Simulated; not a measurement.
# Te4In4Br4, PBE: a self-consistent calculation at fixed positions

Program: an electronic-structure code (development build), plane waves with its own PAW datasets. The cell is strained, with displaced atoms. It was generated, and needn't be a real material.

## Input

Lengths are in Å, energies in eV and positions fractional. Keys for the starting density, mixing and convergence are left out.

```yaml
crystal:
  lattice:
    - [7.159635, 0.068135, 0.061993]
    - [0.070239, 7.371445, -0.034076]
    - [3.455564, -0.000957, 7.155313]
  atoms:
    - { symbol: Te, position: [0.773984, 0.124468, 0.443494] }
    - { symbol: Te, position: [0.720548, 0.637707, 0.043434] }
    - { symbol: Te, position: [0.231855, 0.885167, 0.564509] }
    - { symbol: Te, position: [0.292045, 0.37841, 0.922865] }
    - { symbol: In, position: [0.861361, 0.319316, 0.110654] }
    - { symbol: In, position: [0.638447, 0.79723, 0.38733] }
    - { symbol: In, position: [0.122118, 0.705899, 0.880505] }
    - { symbol: In, position: [0.363762, 0.20732, 0.608149] }
    - { symbol: Br, position: [0.760713, 0.101722, 0.915584] }
    - { symbol: Br, position: [0.734379, 0.610104, 0.592838] }
    - { symbol: Br, position: [0.247355, 0.908082, 0.080218] }
    - { symbol: Br, position: [0.286476, 0.386573, 0.404978] }
kpoints:
  mp_grid: { grid: [3, 3, 3], shift: [0.5, 0.5, 0.5] }
magnetization:
  spin_polarized: false
scf:
  occupations: { method: gaussian, width: 0.0502 }
  lower_state_search: "off"
hamiltonian:
  pseudopotentials: { kind: paw }
  xc: pbe
basis:
  ecutwfc: 420
```

## Result

- Free energy: -61448.9215 eV per cell, -5120.7435 eV per atom (its zero depends on the PAW datasets)
- Energy extrapolated to zero smearing: -61448.9215 eV per cell
- Valence electrons: 144
- k-points at the start of the run: 14
- Spin: not polarised

Electrons near each atom are the smooth valence density's integral over a sphere (radii in Å: Te 1.40, In 1.40, Br 1.40). The spheres may overlap, only waves up to 11 Å⁻¹ are summed, and the values aren't ionic charges.

| Atom | Electrons |
|---|---|
| Te 1 | 14.18 |
| Te 2 | 14.20 |
| Te 3 | 14.27 |
| Te 4 | 14.19 |
| In 5 | 11.50 |
| In 6 | 11.59 |
| In 7 | 11.58 |
| In 8 | 11.76 |
| Br 9 | 6.08 |
| Br 10 | 6.12 |
| Br 11 | 6.06 |
| Br 12 | 6.19 |

Long-wave Fourier components of the smooth valence density, as its integral over the cell times exp(-iG·r), in electrons:

| h k l | d, Å | Re | Im |
|---|---|---|---|
| 0 1 0 | 7.370 | 0.47 | 0.48 |
| 0 0 1 | 7.125 | -0.10 | 3.77 |
| 1 0 0 | 6.419 | -3.21 | 1.13 |
| 1 0 1 | 6.375 | 45.1 | 2.19 |
| 0 1 -1 | 5.147 | -29.3 | 3.27 |
| 0 1 1 | 5.098 | -30.4 | 1.59 |
| 1 1 0 | 4.892 | -2.90 | 0.42 |
| 1 1 1 | 4.852 | -19.1 | -0.01 |
| 1 -1 1 | 4.792 | 18.6 | 0.22 |
| 1 -1 0 | 4.790 | 1.85 | -2.89 |
| 1 0 -1 | 3.974 | -13.1 | 1.24 |
| 1 0 2 | 3.942 | -2.92 | 3.81 |
| 0 2 0 | 3.685 | -23.8 | 2.44 |
| 2 0 1 | 3.579 | 1.74 | -1.15 |

This state isn't known to be the ground state.
